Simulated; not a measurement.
# Cu6P2Se8, r2SCAN +U: a self-consistent calculation at fixed positions

Program: an electronic-structure code (development build), plane waves with its own PAW datasets. The cell is strained, with displaced atoms. It was generated, and needn't be a real material.

## Input

Lengths are in Å, energies in eV and positions fractional. Keys for the starting density, mixing and convergence are left out.

```yaml
crystal:
  lattice:
    - [7.577213, -0.021205, 0.009132]
    - [-0.018351, 6.535784, -0.004474]
    - [0.007571, -0.004285, 6.26881]
  atoms:
    - { symbol: Cu, position: [0.995697, 0.149105, 0.497821] }
    - { symbol: Cu, position: [0.491142, 0.84085, 0.018106] }
    - { symbol: Cu, position: [0.259792, 0.293902, 0.998012] }
    - { symbol: Cu, position: [0.24098, 0.658365, 0.502401] }
    - { symbol: Cu, position: [0.736048, 0.326134, 0.998026] }
    - { symbol: Cu, position: [0.754374, 0.664499, 0.502717] }
    - { symbol: P, position: [0.012302, 0.848224, 0.988704] }
    - { symbol: P, position: [0.498649, 0.181186, 0.50254] }
    - { symbol: Se, position: [0.956366, 0.854486, 0.364937] }
    - { symbol: Se, position: [0.49307, 0.181921, 0.857813] }
    - { symbol: Se, position: [0.000926, 0.159453, 0.879775] }
    - { symbol: Se, position: [0.515853, 0.84487, 0.371257] }
    - { symbol: Se, position: [0.249647, 0.323638, 0.36018] }
    - { symbol: Se, position: [0.24831, 0.6946, 0.890174] }
    - { symbol: Se, position: [0.74239, 0.345681, 0.359044] }
    - { symbol: Se, position: [0.744277, 0.654873, 0.853087] }
kpoints:
  mp_grid: { grid: [3, 3, 3], shift: [0.0, 0.5, 0.5] }
magnetization:
  spin_polarized: false
scf:
  occupations: { method: fermi_dirac }
  lower_state_search: "off"
hamiltonian:
  pseudopotentials: { kind: paw }
  xc: r2scan
  hubbard:
    projectors: atomic
    sites: [{ species: Cu, l: d, u: 4.94, j: 0.96 }]
basis:
  ecutwfc: 500
```

## Result

- Free energy: -85130.1946 eV per cell, -5320.6372 eV per atom (its zero depends on the PAW datasets)
- Energy extrapolated to zero smearing: -85130.1839 eV per cell
- Valence electrons: 252
- k-points at the start of the run: 14
- Spin: not polarised

Electrons near each atom are the smooth valence density's integral over a sphere (radii in Å: Cu 1.40, P 1.39, Se 1.40). The spheres may overlap, only waves up to 11 Å⁻¹ are summed, and the values aren't ionic charges.

| Atom | Electrons |
|---|---|
| Cu 1 | 18.97 |
| Cu 2 | 18.92 |
| Cu 3 | 19.06 |
| Cu 4 | 18.51 |
| Cu 5 | 18.98 |
| Cu 6 | 19.29 |
| P 7 | 4.86 |
| P 8 | 4.75 |
| Se 9 | 15.48 |
| Se 10 | 15.54 |
| Se 11 | 15.40 |
| Se 12 | 15.28 |
| Se 13 | 15.26 |
| Se 14 | 15.35 |
| Se 15 | 15.30 |
| Se 16 | 15.18 |

Eigenvalues of the Hubbard occupation matrices (for one spin):

- Cu 1 3d: 0.98 0.98 0.99 0.99 1.00
- Cu 2 3d: 0.98 0.98 0.99 0.99 1.00
- Cu 3 3d: 0.98 0.98 0.99 0.99 1.00
- Cu 4 3d: 0.99 0.99 0.99 0.99 1.00
- Cu 5 3d: 0.98 0.98 0.99 0.99 0.99
- Cu 6 3d: 0.98 0.98 0.99 0.99 0.99

Long-wave Fourier components of the smooth valence density, as the integral over the cell of the density times exp(-iG·r), in electrons:

| h k l | d, Å | Re | Im |
|---|---|---|---|
| 1 0 0 | 7.577 | -2.68 | 3.88 |
| 0 1 0 | 6.536 | -4.70 | -3.57 |
| 0 0 1 | 6.269 | 1.38 | -2.67 |
| 1 -1 0 | 4.963 | 8.68 | 13.6 |
| 1 1 0 | 4.935 | -0.05 | -23.5 |
| 1 0 1 | 4.836 | -27.1 | -6.83 |
| 1 0 -1 | 4.824 | -31.1 | -8.36 |
| 0 1 -1 | 4.527 | 3.77 | -24.0 |
| 0 1 1 | 4.521 | 3.49 | -28.5 |
| 1 -1 1 | 3.896 | -10.4 | -7.78 |
| 1 -1 -1 | 3.886 | -25.0 | -5.46 |
| 1 1 1 | 3.879 | -6.47 | -3.27 |
| 1 1 -1 | 3.877 | -7.91 | -9.17 |
| 2 0 0 | 3.789 | -28.9 | 3.08 |

This state isn't known to be the ground state.
